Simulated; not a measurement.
# MnBa2TeO6, PBE: a self-consistent calculation at fixed positions

Program: an electronic-structure code (development build), plane waves with its own PAW datasets. The cell is disordered. It was generated, and needn't be a real material. It carries a charge of -1 e.

## Input

Lengths are in Å, energies in eV and positions fractional. Keys for the starting density, mixing and convergence are left out.

```yaml
crystal:
  lattice:
    - [5.50763, -0.741133, -0.685058]
    - [0.496512, 5.475872, -0.454274]
    - [-0.515203, 0.139575, 4.99729]
  atoms:
    - { symbol: Mn, position: [0.903208, 0.612436, 0.518483] }
    - { symbol: Ba, position: [0.374916, 0.462805, 0.379272] }
    - { symbol: Ba, position: [0.824372, 0.905086, 0.021007] }
    - { symbol: Te, position: [0.112031, 0.293754, 0.807298] }
    - { symbol: O, position: [0.277551, 0.805391, 0.986144] }
    - { symbol: O, position: [0.931038, 0.997195, 0.551832] }
    - { symbol: O, position: [0.227954, 0.853752, 0.642353] }
    - { symbol: O, position: [0.814604, 0.416288, 0.02399] }
    - { symbol: O, position: [0.626118, 0.056454, 0.476132] }
    - { symbol: O, position: [0.406004, 0.094596, 0.008198] }
kpoints:
  mp_grid: { grid: [4, 4, 4], shift: [0.0, 0.0, 0.5] }
magnetization:
  spin_polarized: false
scf:
  occupations: { method: fermi_dirac }
  lower_state_search: "off"
hamiltonian:
  pseudopotentials: { kind: paw }
  xc: pbe
total_charge: -1
basis:
  ecutwfc: 420
```

## Result

- Free energy: -26157.2539 eV per cell, -2615.7254 eV per atom (its zero depends on the PAW datasets)
- Energy extrapolated to zero smearing: -26157.1027 eV per cell
- Valence electrons: 88
- k-points at the start of the run: 32
- Spin: not polarised

Electrons near each atom are the smooth valence density's integral over a sphere (radii in Å: Mn 1.40, Ba 1.40, Te 1.40, O 0.95). The spheres may overlap, only waves up to 11 Å⁻¹ are summed, and the values aren't ionic charges.

| Atom | Electrons |
|---|---|
| Mn 1 | 14.56 |
| Ba 2 | 7.57 |
| Ba 3 | 7.56 |
| Te 4 | 14.45 |
| O 5 | 5.48 |
| O 6 | 5.62 |
| O 7 | 5.50 |
| O 8 | 5.50 |
| O 9 | 5.48 |
| O 10 | 5.57 |

Long-wave Fourier components of the smooth valence density, as the integral over the cell of the density times exp(-iG·r), in electrons:

| h k l | d, Å | Re | Im |
|---|---|---|---|
| 0 1 0 | 5.499 | 0.86 | -0.09 |
| 1 0 0 | 5.448 | 17.6 | -2.16 |
| 0 0 1 | 4.883 | -4.23 | 12.5 |
| 1 0 -1 | 4.137 | -14.9 | -21.7 |
| 1 -1 0 | 3.968 | -4.12 | -3.87 |
| 0 1 -1 | 3.791 | 1.20 | -11.9 |
| 1 1 0 | 3.780 | -12.5 | 1.11 |
| 0 1 1 | 3.526 | 9.20 | -6.81 |
| 1 1 -1 | 3.346 | -8.10 | -7.81 |
| 1 0 1 | 3.282 | 1.94 | 4.22 |
| 1 -1 -1 | 3.267 | 1.65 | 4.10 |
| 1 -1 1 | 2.920 | -5.94 | 4.87 |
| 0 2 0 | 2.750 | 4.42 | 2.54 |
| 1 1 1 | 2.726 | 9.26 | -16.0 |

This state isn't known to be the ground state. Spin polarisation was switched off, and a magnetic state may lie much lower.
